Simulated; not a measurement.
# Ge2Au2La2, r2SCAN: a self-consistent calculation at fixed positions

Program: an electronic-structure code (development build), plane waves with its own PAW datasets. The cell is a known structure type with other elements put in, at an estimated volume. It was generated, and needn't be a real material.

## Input

Lengths are in Å, energies in eV and positions fractional. Keys for the starting density, mixing and convergence are left out.

```yaml
crystal:
  lattice:
    - [2.255171, 3.906068, 0.0]
    - [-2.255171, 3.906068, 0.0]
    - [0.0, 0.0, 8.025038]
  atoms:
    - { symbol: Ge, position: [0.3333, 0.3334, 0.2289] }
    - { symbol: Ge, position: [0.6666, 0.6667, 0.7289] }
    - { symbol: Au, position: [0.3333, 0.3334, 0.77] }
    - { symbol: Au, position: [0.6666, 0.6667, 0.27] }
    - { symbol: La, position: [0.0, 0.0, 0.0042] }
    - { symbol: La, position: [0.0, 0.0, 0.5042] }
kpoints:
  mp_grid: { grid: [5, 5, 3], shift: [0.0, 0.0, 0.0] }
magnetization:
  spin_polarized: false
scf:
  occupations: { method: gaussian, width: 0.0193 }
  lower_state_search: "off"
hamiltonian:
  pseudopotentials: { kind: paw }
  xc: r2scan
basis:
  ecutwfc: 500
```

## Result

- Free energy: -47467.9967 eV per cell, -7911.3328 eV per atom (its zero depends on the PAW datasets)
- Energy extrapolated to zero smearing: -47467.9965 eV per cell
- Valence electrons: 88
- k-points at the start of the run: 24
- Spin: not polarised

Electrons near each atom are the smooth valence density's integral over a sphere (radii in Å: Ge 1.40, Au 1.40, La 1.40). The spheres may overlap, only waves up to 11 Å⁻¹ are summed, and the values aren't ionic charges.

| Atom | Electrons |
|---|---|
| Ge 1 | 13.06 |
| Ge 2 | 13.06 |
| Au 3 | 17.98 |
| Au 4 | 17.98 |
| La 5 | 8.17 |
| La 6 | 8.17 |

Long-wave Fourier components of the smooth valence density, as its integral over the cell times exp(-iG·r), in electrons:

| h k l | d, Å | Re | Im |
|---|---|---|---|
| 0 0 2 | 4.013 | -37.6 | 0.61 |
| 0 1 0 | 3.906 | -13.8 | 0.01 |
| 1 0 0 | 3.906 | -13.8 | -0.01 |
| 1 1 0 | 3.906 | -13.8 | 0.00 |
| 0 1 1 | 3.512 | 4.63 | -5.38 |
| 0 1 -1 | 3.512 | -4.64 | -5.38 |
| 1 0 1 | 3.512 | 4.64 | -5.38 |
| 1 0 -1 | 3.512 | -4.63 | -5.38 |
| 1 1 1 | 3.512 | -4.64 | 5.38 |
| 1 1 -1 | 3.512 | 4.64 | 5.38 |
| 0 1 2 | 2.799 | 26.6 | -0.63 |
| 0 1 -2 | 2.799 | 26.6 | 0.62 |
| 1 0 2 | 2.799 | 26.6 | -0.62 |
| 1 0 -2 | 2.799 | 26.6 | 0.63 |

This state isn't known to be the ground state.
